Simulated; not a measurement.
# O2Cu2Cs2, r2SCAN: a self-consistent calculation at fixed positions

Program: an electronic-structure code (development build), plane waves with its own PAW datasets. The cell matches entry 1536958 of the Crystallography Open Database, at 0.978 times its volume per atom.

## Input

Lengths are in Å, energies in eV and positions fractional. Keys for the starting density, mixing and convergence are left out.

```yaml
crystal:
  lattice:
    - [2.9277013, 5.08116731, 0.0]
    - [2.9277013, -5.08116731, 0.0]
    - [0.0, 0.0, -5.0484112]
  atoms:
    - { symbol: O, position: [0.8739, 0.1261, 0.75] }
    - { symbol: O, position: [0.1261, 0.8739, 0.25] }
    - { symbol: Cu, position: [0.0, 0.0, 0.0] }
    - { symbol: Cu, position: [0.0, 0.0, 0.5] }
    - { symbol: Cs, position: [0.3285, 0.6715, 0.75] }
    - { symbol: Cs, position: [0.6715, 0.3285, 0.25] }
kpoints:
  mp_grid: { grid: [4, 4, 4], shift: [0.5, 0.5, 0.0] }
magnetization:
  spin_polarized: true
scf:
  occupations: { method: fermi_dirac, width: 0.0307 }
hamiltonian:
  pseudopotentials: { kind: paw }
  xc: r2scan
basis:
  ecutwfc: 500
```

## Result

- Free energy: -25772.6487 eV per cell, -4295.4415 eV per atom (its zero depends on the PAW datasets)
- Energy extrapolated to zero smearing: -25772.6487 eV per cell
- Valence electrons: 68
- k-points at the start of the run: 18
- Spin: collinear, with every site's spin moment under 0.01 μB

Electrons near each atom are the smooth valence density's integral over a sphere (radii in Å: O 0.95, Cu 1.40, Cs 1.40). The spheres may overlap, only waves up to 11 Å⁻¹ are summed, and the values aren't ionic charges.

| Atom | Electrons |
|---|---|
| O 1 | 5.71 |
| O 2 | 5.71 |
| Cu 3 | 19.34 |
| Cu 4 | 19.34 |
| Cs 5 | 6.68 |
| Cs 6 | 6.68 |

Long-wave Fourier components of the smooth valence density, as its integral over the cell times exp(-iG·r), in electrons:

| h k l | d, Å | Re | Im |
|---|---|---|---|
| 1 -1 0 | 5.081 | 27.5 | 0.00 |
| 1 0 0 | 5.074 | 36.6 | 0.00 |
| 0 1 0 | 5.074 | 36.6 | 0.00 |
| 1 -1 1 | 3.581 | -16.9 | 0.00 |
| 1 -1 -1 | 3.581 | 16.9 | 0.00 |
| 2 -1 0 | 2.932 | 27.9 | 0.00 |
| 1 -2 0 | 2.932 | 27.9 | 0.00 |
| 1 1 0 | 2.928 | 43.2 | 0.00 |
| 2 -2 0 | 2.541 | 17.3 | 0.00 |
| 2 0 0 | 2.537 | 24.3 | 0.00 |
| 0 2 0 | 2.537 | 24.3 | 0.00 |
| 1 -2 1 | 2.535 | -5.59 | 0.00 |
| 1 -2 -1 | 2.535 | 5.59 | 0.00 |
| 2 -1 1 | 2.535 | -5.59 | 0.00 |

This state isn't known to be the ground state.
